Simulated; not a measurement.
# Se2Na2Cu2, PBE: a self-consistent calculation at fixed positions

Program: an electronic-structure code (development build), plane waves with its own PAW datasets. The cell is strained, with displaced atoms. It was generated, and needn't be a real material.

## Input

Lengths are in Å, energies in eV and positions fractional. Keys for the starting density, mixing and convergence are left out.

```yaml
crystal:
  lattice:
    - [4.218093, -0.0607, 0.026023]
    - [-0.0607, 4.330129, 0.079551]
    - [0.043288, 0.132327, 6.736491]
  atoms:
    - { symbol: Se, position: [0.234963, 0.200809, 0.741441] }
    - { symbol: Se, position: [0.762002, 0.763278, 0.282124] }
    - { symbol: Na, position: [0.235858, 0.231928, 0.138168] }
    - { symbol: Na, position: [0.736521, 0.7549, 0.842225] }
    - { symbol: Cu, position: [0.727233, 0.255065, 0.49364] }
    - { symbol: Cu, position: [0.268519, 0.733683, 0.508059] }
kpoints:
  mp_grid: { grid: [4, 4, 3], shift: [0.5, 0.0, 0.5] }
magnetization:
  spin_polarized: false
scf:
  occupations: { method: fermi_dirac }
  lower_state_search: "off"
hamiltonian:
  pseudopotentials: { kind: paw }
  xc: pbe
basis:
  ecutwfc: 420
```

## Result

- Free energy: -27164.5904 eV per cell, -4527.4317 eV per atom (its zero depends on the PAW datasets)
- Energy extrapolated to zero smearing: -27164.5893 eV per cell
- Valence electrons: 88
- k-points at the start of the run: 24
- Spin: not polarised

Electrons near each atom are the smooth valence density's integral over a sphere (radii in Å: Se 1.40, Na 1.40, Cu 1.40). The spheres may overlap, only waves up to 11 Å⁻¹ are summed, and the values aren't ionic charges.

| Atom | Electrons |
|---|---|
| Se 1 | 15.06 |
| Se 2 | 15.08 |
| Na 3 | 8.32 |
| Na 4 | 8.28 |
| Cu 5 | 18.33 |
| Cu 6 | 18.34 |

Long-wave Fourier components of the smooth valence density, as the integral over the cell of the density times exp(-iG·r), in electrons:

| h k l | d, Å | Re | Im |
|---|---|---|---|
| 0 0 1 | 6.732 | -29.7 | 1.09 |
| 0 1 0 | 4.326 | 4.00 | 0.53 |
| 1 0 0 | 4.216 | -2.01 | -0.05 |
| 0 1 1 | 3.705 | 13.2 | -0.18 |
| 1 0 1 | 3.595 | 17.8 | -3.17 |
| 0 1 -1 | 3.578 | -8.22 | -4.59 |
| 1 0 -1 | 3.552 | -9.97 | -1.67 |
| 0 0 2 | 3.366 | 4.04 | 2.56 |
| 1 -1 0 | 3.064 | 6.36 | -1.03 |
| 1 1 0 | 2.977 | -4.79 | -2.83 |
| 1 -1 -1 | 2.807 | 31.5 | -0.47 |
| 1 -1 1 | 2.771 | 33.9 | 0.06 |
| 1 1 1 | 2.760 | -28.0 | -2.41 |
| 0 1 2 | 2.708 | -20.3 | -1.70 |

This state isn't known to be the ground state.
